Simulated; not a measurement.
# B2Na2P4K4, PBE: a self-consistent calculation at fixed positions

Program: an electronic-structure code (development build), plane waves with its own PAW datasets. The cell is a slab in vacuum. It was generated, and needn't be a real material.

## Input

Lengths are in Å, energies in eV and positions fractional. Keys for the starting density, mixing and convergence are left out.

```yaml
crystal:
  lattice:
    - [10.97724, 0.0, 0.0]
    - [1.529526, 9.665404, 0.0]
    - [0.0, 0.0, 18.79797055]
  atoms:
    - { symbol: B, position: [0.034381, 0.332874, 0.55850515] }
    - { symbol: Na, position: [0.864457, 0.590535, 0.44216166] }
    - { symbol: Na, position: [0.156194, 0.693499, 0.51921808] }
    - { symbol: P, position: [0.380281, 0.749451, 0.44149485] }
    - { symbol: P, position: [0.64716, 0.538375, 0.51375038] }
    - { symbol: K, position: [0.826899, 0.24424, 0.45777559] }
    - { symbol: K, position: [0.201863, 0.04171, 0.4992581] }
    - { symbol: B, position: [0.516007, 0.644304, 0.4792642] }
    - { symbol: P, position: [0.116251, 0.419532, 0.48974596] }
    - { symbol: P, position: [0.931576, 0.863105, 0.45955798] }
    - { symbol: K, position: [0.420743, 0.361861, 0.46540359] }
    - { symbol: K, position: [0.608802, 0.929353, 0.49565577] }
kpoints:
  mp_grid: { grid: [2, 2, 1], shift: [0.5, 0.5, 0.0] }
magnetization:
  spin_polarized: false
scf:
  occupations: { method: fermi_dirac }
hamiltonian:
  pseudopotentials: { kind: paw }
  xc: pbe
basis:
  ecutwfc: 420
```

## Result

- Free energy: -12455.1355 eV per cell, -1037.9280 eV per atom (its zero depends on the PAW datasets)
- Energy extrapolated to zero smearing: -12454.9275 eV per cell
- Valence electrons: 80
- k-points at the start of the run: 2
- Spin: not polarised

Electrons near each atom are the smooth valence density's integral over a sphere (radii in Å: B 1.15, Na 1.40, P 1.39, K 1.40). The spheres may overlap, only waves up to 11 Å⁻¹ are summed, and the values aren't ionic charges.

| Atom | Electrons |
|---|---|
| B 1 | 2.42 |
| Na 2 | 8.22 |
| Na 3 | 8.23 |
| P 4 | 4.52 |
| P 5 | 4.61 |
| K 6 | 7.80 |
| K 7 | 7.80 |
| B 8 | 3.02 |
| P 9 | 4.52 |
| P 10 | 4.02 |
| K 11 | 7.80 |
| K 12 | 7.80 |

Long-wave Fourier components of the smooth valence density, as the integral over the cell of the density times exp(-iG·r), in electrons:

| h k l | d, Å | Re | Im |
|---|---|---|---|
| 0 0 1 | 18.798 | -76.5 | -8.70 |
| 1 0 0 | 10.842 | 4.88 | -0.89 |
| 0 1 0 | 9.665 | -8.75 | 6.71 |
| 0 0 2 | 9.399 | 67.2 | 15.7 |
| 1 0 1 | 9.392 | -1.21 | 1.63 |
| 1 0 -1 | 9.392 | -7.57 | 0.79 |
| 0 1 1 | 8.596 | 9.08 | -4.75 |
| 0 1 -1 | 8.596 | 6.89 | -8.02 |
| 1 1 0 | 7.850 | -0.18 | -3.92 |
| 1 1 1 | 7.244 | 0.20 | 3.05 |
| 1 1 -1 | 7.244 | 0.14 | 3.87 |
| 1 0 2 | 7.102 | -2.98 | -2.81 |
| 1 0 -2 | 7.102 | 9.10 | -1.44 |
| 0 1 2 | 6.738 | -7.21 | 2.40 |

This state isn't known to be the ground state.
